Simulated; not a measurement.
# Ga4S8H4, r2SCAN: a self-consistent calculation at fixed positions

Program: an electronic-structure code (development build), plane waves with its own PAW datasets. The cell is a known structure type with other elements put in, at an estimated volume. It was generated, and needn't be a real material.

## Input

Lengths are in Å, energies in eV and positions fractional. Keys for the starting density, mixing and convergence are left out.

```yaml
crystal:
  lattice:
    - [11.742072, 0.0, 0.0]
    - [0.0, 3.566581, 0.0]
    - [0.0, 0.0, 5.424864]
  atoms:
    - { symbol: Ga, position: [0.3556, 0.25, 0.55083] }
    - { symbol: Ga, position: [0.1444, 0.75, 0.05083] }
    - { symbol: Ga, position: [0.8556, 0.25, 0.94917] }
    - { symbol: Ga, position: [0.6444, 0.75, 0.44917] }
    - { symbol: S, position: [0.1927, 0.25, 0.3001] }
    - { symbol: S, position: [0.3073, 0.75, 0.8001] }
    - { symbol: S, position: [0.6927, 0.25, 0.1999] }
    - { symbol: S, position: [0.8073, 0.75, 0.6999] }
    - { symbol: S, position: [0.4437, 0.75, 0.3056] }
    - { symbol: S, position: [0.0563, 0.25, 0.8056] }
    - { symbol: S, position: [0.9437, 0.75, 0.1944] }
    - { symbol: S, position: [0.5563, 0.25, 0.6944] }
    - { symbol: H, position: [0.423767, 0.75, 0.09535] }
    - { symbol: H, position: [0.076233, 0.25, 0.59535] }
    - { symbol: H, position: [0.923767, 0.75, 0.40465] }
    - { symbol: H, position: [0.576233, 0.25, 0.90465] }
kpoints:
  mp_grid: { grid: [2, 5, 4], shift: [0.0, 0.5, 0.0] }
magnetization:
  spin_polarized: false
scf:
  occupations: { method: methfessel_paxton, width: 0.0135 }
  lower_state_search: "off"
hamiltonian:
  pseudopotentials: { kind: paw }
  xc: r2scan
basis:
  ecutwfc: 500
```

## Result

- Free energy: -22474.1677 eV per cell, -1404.6355 eV per atom (its zero depends on the PAW datasets)
- Energy extrapolated to zero smearing: -22474.1677 eV per cell
- Valence electrons: 104
- k-points at the start of the run: 18
- Spin: not polarised

Electrons near each atom are the smooth valence density's integral over a sphere (radii in Å: Ga 1.40, S 1.32, H 0.66). The spheres may overlap, only waves up to 11 Å⁻¹ are summed, and the values aren't ionic charges.

| Atom | Electrons |
|---|---|
| Ga 1 | 12.30 |
| Ga 2 | 12.30 |
| Ga 3 | 12.30 |
| Ga 4 | 12.30 |
| S 5 | 5.52 |
| S 6 | 5.52 |
| S 7 | 5.52 |
| S 8 | 5.52 |
| S 9 | 5.85 |
| S 10 | 5.85 |
| S 11 | 5.85 |
| S 12 | 5.85 |
| H 13 | 0.97 |
| H 14 | 0.97 |
| H 15 | 0.97 |
| H 16 | 0.97 |

Long-wave Fourier components of the smooth valence density, as its integral over the cell times exp(-iG·r), in electrons:

| h k l | d, Å | Re | Im |
|---|---|---|---|
| 2 0 0 | 5.871 | -9.19 | 0.00 |
| 1 0 1 | 4.925 | 27.0 | 0.00 |
| 1 0 -1 | 4.925 | 27.0 | 0.00 |
| 2 0 1 | 3.984 | -11.5 | 0.00 |
| 2 0 -1 | 3.984 | 11.5 | 0.00 |
| 3 0 1 | 3.174 | -27.3 | 0.00 |
| 3 0 -1 | 3.174 | -27.3 | 0.00 |
| 2 1 0 | 3.048 | 19.0 | 0.00 |
| 2 -1 0 | 3.048 | -19.0 | 0.00 |
| 0 1 1 | 2.980 | 12.4 | 0.00 |
| 0 1 -1 | 2.980 | -12.4 | 0.00 |
| 4 0 0 | 2.936 | -29.5 | 0.00 |
| 1 1 1 | 2.889 | 29.1 | 0.00 |
| 1 1 -1 | 2.889 | 29.1 | 0.00 |

This state isn't known to be the ground state.
